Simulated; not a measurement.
# TiRb2Cl6, r2SCAN: a self-consistent calculation at fixed positions

Program: an electronic-structure code (development build), plane waves with its own PAW datasets. The cell is strained, with displaced atoms. It was generated, and needn't be a real material.

## Input

Lengths are in Å, energies in eV and positions fractional. Keys for the starting density, mixing and convergence are left out.

```yaml
crystal:
  lattice:
    - [-0.196219, 5.104585, 4.952331]
    - [5.099521, -0.044077, 4.800189]
    - [5.106661, 4.959583, -0.051217]
  atoms:
    - { symbol: Ti, position: [0.003954, 0.98912, 0.033342] }
    - { symbol: Rb, position: [0.266083, 0.252871, 0.240878] }
    - { symbol: Rb, position: [0.755964, 0.751929, 0.719933] }
    - { symbol: Cl, position: [0.769595, 0.266334, 0.21891] }
    - { symbol: Cl, position: [0.225892, 0.777222, 0.224177] }
    - { symbol: Cl, position: [0.232649, 0.74885, 0.76349] }
    - { symbol: Cl, position: [0.75002, 0.239364, 0.789003] }
    - { symbol: Cl, position: [0.211588, 0.224148, 0.778334] }
    - { symbol: Cl, position: [0.772904, 0.80267, 0.201822] }
kpoints:
  mp_grid: { grid: [3, 3, 3], shift: [0.5, 0.5, 0.0] }
magnetization:
  spin_polarized: false
scf:
  occupations: { method: fermi_dirac }
  lower_state_search: "off"
hamiltonian:
  pseudopotentials: { kind: paw }
  xc: r2scan
basis:
  ecutwfc: 500
```

## Result

- Free energy: -15579.2284 eV per cell, -1731.0254 eV per atom (its zero depends on the PAW datasets)
- Energy extrapolated to zero smearing: -15579.2284 eV per cell
- Valence electrons: 72
- k-points at the start of the run: 14
- Spin: not polarised

Electrons near each atom are the smooth valence density's integral over a sphere (radii in Å: Ti 1.40, Rb 1.40, Cl 1.28). The spheres may overlap, only waves up to 11 Å⁻¹ are summed, and the values aren't ionic charges.

| Atom | Electrons |
|---|---|
| Ti 1 | 11.50 |
| Rb 2 | 7.44 |
| Rb 3 | 7.44 |
| Cl 4 | 6.23 |
| Cl 5 | 6.34 |
| Cl 6 | 6.20 |
| Cl 7 | 6.24 |
| Cl 8 | 6.31 |
| Cl 9 | 6.36 |

Long-wave Fourier components of the smooth valence density, as its integral over the cell times exp(-iG·r), in electrons:

| h k l | d, Å | Re | Im |
|---|---|---|---|
| 1 0 0 | 6.017 | 14.2 | 0.02 |
| 0 0 1 | 5.795 | 15.7 | -1.75 |
| 0 1 0 | 5.777 | 13.5 | 0.23 |
| 1 1 1 | 5.720 | 15.0 | -1.38 |
| 0 1 1 | 5.195 | 7.53 | -4.19 |
| 1 0 1 | 5.051 | 7.85 | -1.56 |
| 1 1 0 | 4.898 | 8.68 | 1.51 |
| 1 -1 0 | 3.689 | 9.63 | -1.68 |
| 1 0 -1 | 3.637 | 10.2 | 1.20 |
| 1 1 2 | 3.558 | 9.13 | -0.63 |
| 2 1 1 | 3.550 | 10.1 | -2.97 |
| 1 2 1 | 3.495 | 10.1 | -0.31 |
| 0 1 -1 | 3.483 | 10.2 | 1.14 |
| 1 -1 -1 | 3.182 | 6.90 | 1.08 |

This state isn't known to be the ground state.
